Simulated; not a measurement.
# PdI2Cs2Br3Dy, PBEsol: a self-consistent calculation at fixed positions

Program: an electronic-structure code (development build), plane waves with its own PAW datasets. The cell is a crystal's, with a point defect. It was generated, and needn't be a real material.

## Input

Lengths are in Å, energies in eV and positions fractional. Keys for the starting density, mixing and convergence are left out.

```yaml
crystal:
  lattice:
    - [-4.217029, 4.209853, 4.557345]
    - [4.109898, -4.38933, 4.624948]
    - [4.085203, 4.257504, -4.725055]
  atoms:
    - { symbol: Pd, position: [0.016232, 0.024585, 0.028326] }
    - { symbol: I, position: [0.374299, 0.390042, 0.040935] }
    - { symbol: I, position: [0.6512, 0.655946, 0.001921] }
    - { symbol: Cs, position: [0.736524, 0.250012, 0.50995] }
    - { symbol: Cs, position: [0.236606, 0.780571, 0.517679] }
    - { symbol: Br, position: [0.189376, 0.198332, 0.391963] }
    - { symbol: Br, position: [0.226539, 0.829129, 0.030237] }
    - { symbol: Dy, position: [0.791836, 0.797874, 0.592052] }
    - { symbol: Br, position: [0.810197, 0.193386, 0.015881] }
kpoints:
  mp_grid: { grid: [3, 3, 3], shift: [0.5, 0.5, 0.5] }
magnetization:
  spin_polarized: false
scf:
  occupations: { method: fermi_dirac }
  lower_state_search: "off"
hamiltonian:
  pseudopotentials: { kind: paw }
  xc: pbesol
basis:
  ecutwfc: 420
```

## Result

- Free energy: -51650.0753 eV per cell, -5738.8973 eV per atom (its zero depends on the PAW datasets)
- Energy extrapolated to zero smearing: -51649.6193 eV per cell
- Valence electrons: 111
- k-points at the start of the run: 14
- Spin: not polarised

Electrons near each atom are the smooth valence density's integral over a sphere (radii in Å: Pd 1.40, I 1.40, Cs 1.40, Br 1.40, Dy 1.40). The spheres may overlap, only waves up to 11 Å⁻¹ are summed, and the values aren't ionic charges.

| Atom | Electrons |
|---|---|
| Pd 1 | 17.95 |
| I 2 | 15.10 |
| I 3 | 15.10 |
| Cs 4 | 6.68 |
| Cs 5 | 6.67 |
| Br 6 | 6.50 |
| Br 7 | 6.14 |
| Dy 8 | 17.98 |
| Br 9 | 6.27 |

Long-wave Fourier components of the smooth valence density, as its integral over the cell times exp(-iG·r), in electrons:

| h k l | d, Å | Re | Im |
|---|---|---|---|
| 0 1 -1 | 6.347 | 9.23 | -10.4 |
| 1 0 -1 | 6.187 | 10.2 | -10.6 |
| 1 0 0 | 6.099 | 6.61 | 10.9 |
| 0 1 0 | 6.036 | 9.20 | 11.0 |
| 1 -1 0 | 5.982 | 46.7 | 1.74 |
| 0 0 1 | 5.791 | 24.0 | -1.31 |
| 1 1 -1 | 4.587 | 27.6 | -1.41 |
| 1 -1 1 | 4.230 | 25.6 | 3.57 |
| 1 -1 -1 | 4.095 | 24.6 | 3.73 |
| 1 1 -2 | 3.677 | 5.27 | -2.79 |
| 0 2 -1 | 3.658 | 29.1 | -2.27 |
| 2 0 -1 | 3.623 | 26.1 | 3.55 |
| 1 -2 1 | 3.548 | -1.07 | 10.8 |
| 1 1 0 | 3.520 | 9.69 | 1.25 |

This state isn't known to be the ground state.
